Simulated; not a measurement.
# Cl8B4O4, PBE: a self-consistent calculation at fixed positions

Program: an electronic-structure code (development build), plane waves with its own PAW datasets. The cell is a known structure type with other elements put in, at an estimated volume. It was generated, and needn't be a real material.

## Input

Lengths are in Å, energies in eV and positions fractional. Keys for the starting density, mixing and convergence are left out.

```yaml
crystal:
  lattice:
    - [5.667962, 0.0, 0.0]
    - [2.281454, 7.315925, 0.0]
    - [1.184919, 1.392194, 7.508476]
  atoms:
    - { symbol: Cl, position: [0.43066, 0.71593, 0.10029] }
    - { symbol: Cl, position: [0.56934, 0.28407, 0.89971] }
    - { symbol: Cl, position: [0.87425, 0.87701, 0.2133] }
    - { symbol: Cl, position: [0.12575, 0.12299, 0.7867] }
    - { symbol: B, position: [0.10898, 0.68544, 0.10997] }
    - { symbol: B, position: [0.89102, 0.31456, 0.89003] }
    - { symbol: Cl, position: [0.28644, 0.11746, 0.32896] }
    - { symbol: Cl, position: [0.71356, 0.88254, 0.67104] }
    - { symbol: Cl, position: [0.74308, 0.33492, 0.42029] }
    - { symbol: Cl, position: [0.25692, 0.66508, 0.57971] }
    - { symbol: B, position: [0.02172, 0.32315, 0.24929] }
    - { symbol: B, position: [0.97828, 0.67685, 0.75071] }
    - { symbol: O, position: [0.1017, 0.499, 0.2232] }
    - { symbol: O, position: [0.8983, 0.501, 0.7768] }
    - { symbol: O, position: [0.0475, 0.6963, 0.9248] }
    - { symbol: O, position: [0.9525, 0.3037, 0.0752] }
kpoints:
  mp_grid: { grid: [4, 3, 3], shift: [0.5, 0.0, 0.5] }
magnetization:
  spin_polarized: false
scf:
  occupations: { method: fermi_dirac }
  lower_state_search: "off"
hamiltonian:
  pseudopotentials: { kind: paw }
  xc: pbe
basis:
  ecutwfc: 420
```

## Result

- Free energy: -11533.8809 eV per cell, -720.8676 eV per atom (its zero depends on the PAW datasets)
- Energy extrapolated to zero smearing: -11533.5673 eV per cell
- Valence electrons: 92
- k-points at the start of the run: 18
- Spin: not polarised

Electrons near each atom are the smooth valence density's integral over a sphere (radii in Å: Cl 1.28, B 1.15, O 0.95). The spheres may overlap, only waves up to 11 Å⁻¹ are summed, and the values aren't ionic charges.

| Atom | Electrons |
|---|---|
| Cl 1 | 6.17 |
| Cl 2 | 6.17 |
| Cl 3 | 6.18 |
| Cl 4 | 6.18 |
| B 5 | 3.79 |
| B 6 | 3.79 |
| Cl 7 | 6.18 |
| Cl 8 | 6.18 |
| Cl 9 | 6.17 |
| Cl 10 | 6.17 |
| B 11 | 3.80 |
| B 12 | 3.80 |
| O 13 | 5.74 |
| O 14 | 5.74 |
| O 15 | 5.75 |
| O 16 | 5.75 |

Long-wave Fourier components of the smooth valence density, as its integral over the cell times exp(-iG·r), in electrons:

| h k l | d, Å | Re | Im |
|---|---|---|---|
| 0 0 1 | 7.508 | 12.0 | 0.00 |
| 0 1 0 | 7.193 | -10.2 | 0.00 |
| 0 1 1 | 5.744 | -8.77 | 0.00 |
| 1 0 0 | 5.386 | 21.5 | 0.00 |
| 1 1 0 | 5.022 | -2.91 | 0.00 |
| 0 1 -1 | 4.777 | -1.88 | 0.00 |
| 1 1 1 | 4.666 | -1.56 | 0.00 |
| 1 0 1 | 4.588 | 1.96 | 0.00 |
| 1 0 -1 | 4.192 | 14.0 | 0.00 |
| 1 -1 0 | 3.837 | -13.8 | 0.00 |
| 1 1 -1 | 3.812 | 1.42 | 0.00 |
| 0 0 2 | 3.754 | -11.4 | 0.00 |
| 0 1 2 | 3.609 | 13.5 | 0.00 |
| 0 2 0 | 3.597 | -12.6 | 0.00 |

This state isn't known to be the ground state.
